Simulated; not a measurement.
# Cu2As2O7, PBE: a self-consistent calculation at fixed positions

Program: an electronic-structure code (development build), plane waves with its own PAW datasets. The cell is a slab in vacuum. It was generated, and needn't be a real material.

## Input

Lengths are in Å, energies in eV and positions fractional. Keys for the starting density, mixing and convergence are left out.

```yaml
crystal:
  lattice:
    - [4.939125, 0.0, 0.0]
    - [1.273808, -5.397291, 0.0]
    - [0.0, 0.0, 16.831529]
  atoms:
    - { symbol: Cu, position: [0.639135, 0.580409, 0.139608] }
    - { symbol: Cu, position: [0.738308, 0.137502, 0.258619] }
    - { symbol: As, position: [0.189612, 0.120479, 0.105853] }
    - { symbol: As, position: [0.172551, 0.589748, 0.293294] }
    - { symbol: O, position: [0.040013, 0.975711, 0.03819] }
    - { symbol: O, position: [0.925281, 0.287968, 0.16646] }
    - { symbol: O, position: [0.467497, 0.434451, 0.233946] }
    - { symbol: O, position: [0.455161, 0.947776, 0.166596] }
    - { symbol: O, position: [0.718215, 0.604455, 0.019167] }
    - { symbol: O, position: [0.941061, 0.783293, 0.23775] }
    - { symbol: O, position: [0.354316, 0.341391, 0.060509] }
kpoints:
  mp_grid: { grid: [4, 4, 1], shift: [0.0, 0.0, 0.0] }
magnetization:
  spin_polarized: false
scf:
  occupations: { method: fermi_dirac }
  lower_state_search: "off"
hamiltonian:
  pseudopotentials: { kind: paw }
  xc: pbe
basis:
  ecutwfc: 420
```

## Result

- Free energy: -26919.4963 eV per cell, -2447.2269 eV per atom (its zero depends on the PAW datasets)
- Energy extrapolated to zero smearing: -26919.2641 eV per cell
- Valence electrons: 110
- k-points at the start of the run: 10
- Spin: not polarised

Electrons near each atom are the smooth valence density's integral over a sphere (radii in Å: Cu 1.40, As 1.40, O 0.95). The spheres may overlap, only waves up to 11 Å⁻¹ are summed, and the values aren't ionic charges.

| Atom | Electrons |
|---|---|
| Cu 1 | 18.47 |
| Cu 2 | 18.52 |
| As 3 | 16.15 |
| As 4 | 14.86 |
| O 5 | 5.58 |
| O 6 | 5.73 |
| O 7 | 5.67 |
| O 8 | 5.64 |
| O 9 | 5.15 |
| O 10 | 5.72 |
| O 11 | 5.47 |

Long-wave Fourier components of the smooth valence density, as its integral over the cell times exp(-iG·r), in electrons:

| h k l | d, Å | Re | Im |
|---|---|---|---|
| 0 0 1 | 16.831 | 43.1 | -82.8 |
| 0 0 2 | 8.416 | -32.1 | -42.3 |
| 0 0 3 | 5.611 | -10.5 | 5.99 |
| 0 1 0 | 5.397 | -7.21 | -7.52 |
| 0 1 1 | 5.139 | -6.66 | 1.43 |
| 0 1 -1 | 5.139 | 6.24 | -10.2 |
| 1 0 0 | 4.807 | -1.38 | 8.69 |
| 1 0 1 | 4.622 | 5.40 | 3.53 |
| 1 0 -1 | 4.622 | -13.6 | -0.12 |
| 0 1 2 | 4.543 | -3.59 | 2.44 |
| 0 1 -2 | 4.543 | 9.75 | 3.25 |
| 0 0 4 | 4.208 | 8.19 | -12.5 |
| 1 0 2 | 4.174 | 5.03 | -3.26 |
| 1 0 -2 | 4.174 | -2.97 | -22.1 |

This state isn't known to be the ground state.
